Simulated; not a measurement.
# Sb2Li2O4, r2SCAN: a self-consistent calculation at fixed positions

Program: an electronic-structure code (development build), plane waves with its own PAW datasets. The cell is a known structure type with other elements put in, at an estimated volume. It was generated, and needn't be a real material.

## Input

Lengths are in Å, energies in eV and positions fractional. Keys for the starting density, mixing and convergence are left out.

```yaml
crystal:
  lattice:
    - [0.0, 4.460304, 0.0]
    - [4.460304, 0.0, 0.0]
    - [2.230152, 2.230152, -4.761869]
  atoms:
    - { symbol: Sb, position: [0.0, 0.0, 0.0] }
    - { symbol: Sb, position: [0.75, 0.25, 0.5] }
    - { symbol: Li, position: [0.5, 0.5, 0.0] }
    - { symbol: Li, position: [0.25, 0.75, 0.5] }
    - { symbol: O, position: [0.25, 0.25, 0.5] }
    - { symbol: O, position: [0.0, 0.5, 0.0] }
    - { symbol: O, position: [0.5, 0.0, 0.0] }
    - { symbol: O, position: [0.75, 0.75, 0.5] }
kpoints:
  mp_grid: { grid: [5, 5, 4], shift: [0.5, 0.5, 0.0] }
magnetization:
  spin_polarized: false
scf:
  occupations: { method: fermi_dirac, width: 0.095 }
  lower_state_search: "off"
hamiltonian:
  pseudopotentials: { kind: paw }
  xc: r2scan
basis:
  ecutwfc: 500
```

## Result

- Free energy: -15683.0127 eV per cell, -1960.3766 eV per atom (its zero depends on the PAW datasets)
- Energy extrapolated to zero smearing: -15683.0045 eV per cell
- Valence electrons: 60
- k-points at the start of the run: 33
- Spin: not polarised

Electrons near each atom are the smooth valence density's integral over a sphere (radii in Å: Sb 1.40, Li 1.40, O 0.95). The spheres may overlap, only waves up to 11 Å⁻¹ are summed, and the values aren't ionic charges.

| Atom | Electrons |
|---|---|
| Sb 1 | 13.06 |
| Sb 2 | 13.06 |
| Li 3 | 2.88 |
| Li 4 | 2.88 |
| O 5 | 5.68 |
| O 6 | 5.68 |
| O 7 | 5.68 |
| O 8 | 5.68 |

Long-wave Fourier components of the smooth valence density, as the integral over the cell of the density times exp(-iG·r), in electrons:

| h k l | d, Å | Re | Im |
|---|---|---|---|
| 0 1 0 | 4.039 | 8.53 | -8.53 |
| 0 1 1 | 4.039 | 8.53 | 8.53 |
| 1 0 0 | 4.039 | 8.53 | 8.53 |
| 1 0 1 | 4.039 | 8.53 | -8.53 |
| 1 1 0 | 2.630 | 2.79 | 0.00 |
| 1 1 2 | 2.630 | 2.79 | 0.00 |
| 1 -1 1 | 2.630 | 2.79 | 0.00 |
| 1 -1 -1 | 2.630 | 2.79 | 0.00 |
| 0 1 2 | 2.586 | 6.03 | -6.03 |
| 0 1 -1 | 2.586 | 6.03 | 6.03 |
| 1 0 2 | 2.586 | 6.03 | 6.03 |
| 1 0 -1 | 2.586 | 6.03 | -6.03 |
| 0 0 2 | 2.381 | 32.7 | 0.00 |
| 0 2 1 | 2.230 | 30.5 | 0.00 |

This state isn't known to be the ground state.
